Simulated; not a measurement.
# Fe2Rb2S4, r2SCAN +U: a self-consistent calculation at fixed positions

Program: an electronic-structure code (development build), plane waves with its own PAW datasets. The cell matches entry 1008341 of the Crystallography Open Database, at 0.978 times its volume per atom.

## Input

Lengths are in Å, energies in eV and positions fractional. Keys for the starting density, mixing and convergence are left out.

```yaml
crystal:
  lattice:
    - [3.59559936, 5.83732777, 0.0]
    - [3.59559936, -5.83732777, 0.0]
    - [2.02830514, 0.0, -5.02023091]
  atoms:
    - { symbol: Fe, position: [0.0, 0.0, 0.75] }
    - { symbol: Fe, position: [0.0, 0.0, 0.25] }
    - { symbol: Rb, position: [0.355, 0.645, 0.75] }
    - { symbol: Rb, position: [0.645, 0.355, 0.25] }
    - { symbol: S, position: [0.312, 0.106, 0.9] }
    - { symbol: S, position: [0.894, 0.688, 0.6] }
    - { symbol: S, position: [0.688, 0.894, 0.1] }
    - { symbol: S, position: [0.106, 0.312, 0.4] }
kpoints:
  mp_grid: { grid: [3, 3, 4], shift: [0.0, 0.0, 0.5] }
magnetization:
  spin_polarized: true
scf:
  occupations: { method: fermi_dirac, width: 0.0334 }
hamiltonian:
  pseudopotentials: { kind: paw }
  xc: r2scan
  hubbard:
    projectors: all-electron-ortho-atomic
    sites: [{ species: Fe, l: d, u_eff: 1.15 }]
basis:
  ecutwfc: 500
```

## Result

- Free energy: -19158.0417 eV per cell, -2394.7552 eV per atom (its zero depends on the PAW datasets)
- Energy extrapolated to zero smearing: -19158.0417 eV per cell
- Valence electrons: 74
- k-points at the start of the run: 18 (the crystal's symmetry wasn't imposed)
- Spin: collinear
- Total spin moment of the cell: about 0.0 μB

Electrons near each atom are the smooth valence density's integral over a sphere (radii in Å: Fe 1.40, Rb 1.40, S 1.32). The spheres may overlap, only waves up to 11 Å⁻¹ are summed, and the values aren't ionic charges. The spin moments are the program's own, from other spheres that don't overlap.

| Atom | Electrons | Spin moment, μB |
|---|---|---|
| Fe 1 | 15.62 | -3.47 |
| Fe 2 | 15.62 | 3.47 |
| Rb 3 | 7.46 | 0.00 |
| Rb 4 | 7.46 | 0.00 |
| S 5 | 5.38 | 0.00 |
| S 6 | 5.38 | 0.00 |
| S 7 | 5.38 | 0.00 |
| S 8 | 5.38 | 0.00 |

Long-wave Fourier components of the smooth valence density, as its integral over the cell times exp(-iG·r), in electrons:

| h k l | d, Å | Re | Im |
|---|---|---|---|
| 1 -1 0 | 5.837 | 30.5 | 0.00 |
| 0 1 0 | 5.790 | 24.0 | 0.00 |
| 1 0 0 | 5.790 | 24.0 | 0.00 |
| 0 1 1 | 4.606 | -3.08 | 0.00 |
| 1 0 1 | 4.606 | 3.08 | 0.00 |
| 1 -1 1 | 3.806 | -2.06 | 0.00 |
| 1 -1 -1 | 3.806 | 2.06 | 0.00 |
| 1 -2 0 | 3.361 | 31.3 | 0.00 |
| 2 -1 0 | 3.361 | 31.3 | 0.00 |
| 1 1 0 | 3.334 | 22.4 | 0.00 |
| 0 1 -1 | 3.299 | 14.4 | 0.00 |
| 1 0 -1 | 3.299 | -14.4 | 0.00 |
| 1 -2 -1 | 3.074 | 3.06 | 0.00 |
| 2 -1 1 | 3.074 | -3.06 | 0.00 |

This state isn't known to be the ground state.
